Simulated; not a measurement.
# C4Mo8, PBE: a self-consistent calculation at fixed positions

Program: an electronic-structure code (development build), plane waves with its own PAW datasets. The cell matches entry 1539795 of the Crystallography Open Database, at 1.002 times its volume per atom.

## Input

Lengths are in Å, energies in eV and positions fractional. Keys for the starting density, mixing and convergence are left out.

```yaml
crystal:
  lattice:
    - [4.737525, 0.0, 0.0]
    - [0.0, 6.028213, 0.0]
    - [0.0, 0.0, 5.212778]
  atoms:
    - { symbol: C, position: [0.0, 0.375, 0.25] }
    - { symbol: C, position: [0.5, 0.125, 0.75] }
    - { symbol: C, position: [0.0, 0.625, 0.75] }
    - { symbol: C, position: [0.5, 0.875, 0.25] }
    - { symbol: Mo, position: [0.245, 0.125, 0.083] }
    - { symbol: Mo, position: [0.255, 0.375, 0.583] }
    - { symbol: Mo, position: [0.745, 0.375, 0.917] }
    - { symbol: Mo, position: [0.755, 0.125, 0.417] }
    - { symbol: Mo, position: [0.755, 0.875, 0.917] }
    - { symbol: Mo, position: [0.745, 0.625, 0.417] }
    - { symbol: Mo, position: [0.255, 0.625, 0.083] }
    - { symbol: Mo, position: [0.245, 0.875, 0.583] }
kpoints:
  mp_grid: { grid: [4, 3, 4], shift: [0.5, 0.5, 0.5] }
magnetization:
  spin_polarized: false
scf:
  occupations: { method: fermi_dirac, width: 0.0539 }
  lower_state_search: "off"
hamiltonian:
  pseudopotentials: { kind: paw }
  xc: pbe
basis:
  ecutwfc: 420
```

## Result

- Free energy: -40653.6061 eV per cell, -3387.8005 eV per atom (its zero depends on the PAW datasets)
- Energy extrapolated to zero smearing: -40653.5761 eV per cell
- Valence electrons: 128
- k-points at the start of the run: 8
- Spin: not polarised

Electrons near each atom are the smooth valence density's integral over a sphere (radii in Å: C 1.06, Mo 1.40). The spheres may overlap, only waves up to 11 Å⁻¹ are summed, and the values aren't ionic charges.

| Atom | Electrons |
|---|---|
| C 1 | 4.24 |
| C 2 | 4.24 |
| C 3 | 4.24 |
| C 4 | 4.24 |
| Mo 5 | 13.00 |
| Mo 6 | 13.00 |
| Mo 7 | 13.00 |
| Mo 8 | 13.00 |
| Mo 9 | 13.00 |
| Mo 10 | 13.00 |
| Mo 11 | 13.00 |
| Mo 12 | 13.00 |

Long-wave Fourier components of the smooth valence density, as its integral over the cell times exp(-iG·r), in electrons:

| h k l | d, Å | Re | Im |
|---|---|---|---|
| 1 1 0 | 3.725 | -6.17 | 0.00 |
| 1 -1 0 | 3.725 | -6.17 | 0.00 |
| 1 1 1 | 3.031 | -7.29 | 0.00 |
| 1 1 -1 | 3.031 | 7.29 | 0.00 |
| 1 -1 1 | 3.031 | 7.29 | 0.00 |
| 1 -1 -1 | 3.031 | -7.29 | 0.00 |
| 0 2 1 | 2.609 | -18.0 | 0.00 |
| 0 2 -1 | 2.609 | 18.0 | 0.00 |
| 0 0 2 | 2.606 | 18.3 | 0.00 |
| 2 0 0 | 2.369 | -38.5 | 0.00 |
| 1 2 1 | 2.286 | -37.5 | 0.00 |
| 1 2 -1 | 2.286 | -37.5 | 0.00 |
| 1 -2 1 | 2.286 | 37.5 | 0.00 |
| 1 -2 -1 | 2.286 | 37.5 | 0.00 |

This state isn't known to be the ground state.
